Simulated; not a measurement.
# La2In2Te4O2, r2SCAN: a self-consistent calculation at fixed positions

Program: an electronic-structure code (development build), plane waves with its own PAW datasets. The cell is a slab in vacuum. It was generated, and needn't be a real material.

## Input

Lengths are in Å, energies in eV and positions fractional. Keys for the starting density, mixing and convergence are left out.

```yaml
crystal:
  lattice:
    - [4.347039, 0.0, 0.0]
    - [0.056464, -4.385792, 0.0]
    - [0.0, 0.0, 28.44630539]
  atoms:
    - { symbol: La, position: [0.247744, 0.285127, 0.6513271] }
    - { symbol: La, position: [0.741188, 0.695138, 0.55327551] }
    - { symbol: In, position: [0.264282, 0.261181, 0.40930587] }
    - { symbol: In, position: [0.78204, 0.742228, 0.29880858] }
    - { symbol: Te, position: [0.281508, 0.250248, 0.31174243] }
    - { symbol: Te, position: [0.71219, 0.751243, 0.40207685] }
    - { symbol: Te, position: [0.252167, 0.211806, 0.4930492] }
    - { symbol: Te, position: [0.776361, 0.74091, 0.70119143] }
    - { symbol: O, position: [0.202438, 0.744357, 0.59513553] }
    - { symbol: O, position: [0.735456, 0.162211, 0.60351468] }
kpoints:
  mp_grid: { grid: [4, 4, 1], shift: [0.5, 0.5, 0.0] }
magnetization:
  spin_polarized: false
scf:
  occupations: { method: gaussian, width: 0.1024 }
  lower_state_search: "off"
hamiltonian:
  pseudopotentials: { kind: paw }
  xc: r2scan
efield:
  axis: 3
  dipole_correction: true
basis:
  ecutwfc: 500
```

## Result

- Free energy: -52878.0067 eV per cell, -5287.8007 eV per atom (its zero depends on the PAW datasets)
- Energy extrapolated to zero smearing: -52877.9697 eV per cell
- Valence electrons: 124
- k-points at the start of the run: 8
- Spin: not polarised

Electrons near each atom are the smooth valence density's integral over a sphere (radii in Å: La 1.40, In 1.40, Te 1.40, O 0.95). The spheres may overlap, only waves up to 11 Å⁻¹ are summed, and the values aren't ionic charges.

| Atom | Electrons |
|---|---|
| La 1 | 8.05 |
| La 2 | 8.10 |
| In 3 | 11.60 |
| In 4 | 11.32 |
| Te 5 | 14.12 |
| Te 6 | 14.18 |
| Te 7 | 14.33 |
| Te 8 | 14.09 |
| O 9 | 5.60 |
| O 10 | 5.57 |

Long-wave Fourier components of the smooth valence density, as its integral over the cell times exp(-iG·r), in electrons:

| h k l | d, Å | Re | Im |
|---|---|---|---|
| 0 0 1 | 28.446 | -80.7 | -9.26 |
| 0 0 2 | 14.223 | 0.38 | 9.09 |
| 0 0 3 | 9.482 | 33.8 | -2.05 |
| 0 0 4 | 7.112 | -9.67 | -1.57 |
| 0 0 5 | 5.689 | -14.6 | -1.80 |
| 0 0 6 | 4.741 | 0.38 | 4.43 |
| 0 1 0 | 4.386 | 0.19 | 1.04 |
| 1 0 0 | 4.347 | -1.46 | -0.14 |
| 0 1 1 | 4.335 | -10.7 | 4.86 |
| 0 1 -1 | 4.335 | 8.18 | 5.35 |
| 1 0 1 | 4.297 | -7.23 | 11.2 |
| 1 0 -1 | 4.297 | 11.8 | 1.34 |
| 0 1 2 | 4.191 | 9.60 | -13.4 |
| 0 1 -2 | 4.191 | -3.61 | -13.2 |

This state isn't known to be the ground state.
